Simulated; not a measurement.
# Bi3Se4, PBE: a self-consistent calculation at fixed positions

Program: an electronic-structure code (development build), plane waves with its own PAW datasets. The cell is strained, with displaced atoms. It was generated, and needn't be a real material.

## Input

Lengths are in Å, energies in eV and positions fractional. Keys for the starting density, mixing and convergence are left out.

```yaml
crystal:
  lattice:
    - [4.148033, 0.019463, 0.050617]
    - [-2.057161, 3.543896, -0.061816]
    - [-1.906872, 1.040287, 13.448377]
  atoms:
    - { symbol: Bi, position: [0.993608, 0.001694, 0.001497] }
    - { symbol: Bi, position: [0.441925, 0.574105, 0.286576] }
    - { symbol: Bi, position: [0.578367, 0.434686, 0.715998] }
    - { symbol: Se, position: [0.126784, 0.849628, 0.419196] }
    - { symbol: Se, position: [0.857267, 0.131365, 0.584003] }
    - { symbol: Se, position: [0.283289, 0.716245, 0.854911] }
    - { symbol: Se, position: [0.716277, 0.288955, 0.141561] }
kpoints:
  mp_grid: { grid: [5, 5, 2], shift: [0.0, 0.0, 0.0] }
magnetization:
  spin_polarized: false
scf:
  occupations: { method: fermi_dirac, width: 0.0725 }
  lower_state_search: "off"
hamiltonian:
  pseudopotentials: { kind: paw }
  xc: pbe
basis:
  ecutwfc: 420
```

## Result

- Free energy: -59067.7309 eV per cell, -8438.2473 eV per atom (its zero depends on the PAW datasets)
- Energy extrapolated to zero smearing: -59067.7041 eV per cell
- Valence electrons: 109
- k-points at the start of the run: 26
- Spin: not polarised

Electrons near each atom are the smooth valence density's integral over a sphere (radii in Å: Bi 1.40, Se 1.40). The spheres may overlap, only waves up to 11 Å⁻¹ are summed, and the values aren't ionic charges.

| Atom | Electrons |
|---|---|
| Bi 1 | 12.63 |
| Bi 2 | 12.64 |
| Bi 3 | 12.65 |
| Se 4 | 14.80 |
| Se 5 | 14.82 |
| Se 6 | 14.93 |
| Se 7 | 14.92 |

Long-wave Fourier components of the smooth valence density, as its integral over the cell times exp(-iG·r), in electrons:

| h k l | d, Å | Re | Im |
|---|---|---|---|
| 0 0 1 | 13.481 | 0.28 | 0.41 |
| 0 0 2 | 6.740 | -2.06 | -0.31 |
| 0 0 3 | 4.494 | -0.25 | -1.40 |
| 1 0 0 | 3.586 | 3.32 | 2.21 |
| 0 1 0 | 3.546 | 2.25 | 1.34 |
| 1 -1 -1 | 3.543 | 2.44 | 0.96 |
| 1 0 -1 | 3.535 | -6.12 | -0.25 |
| 1 -1 0 | 3.531 | -4.53 | -0.30 |
| 0 1 1 | 3.487 | -5.31 | -0.65 |
| 1 0 1 | 3.401 | -2.04 | -0.18 |
| 0 1 -1 | 3.374 | -2.20 | -1.84 |
| 0 0 4 | 3.370 | -12.3 | -1.17 |
| 1 -1 -2 | 3.331 | -3.00 | 0.40 |
| 1 -1 1 | 3.301 | -9.78 | -0.54 |

This state isn't known to be the ground state.
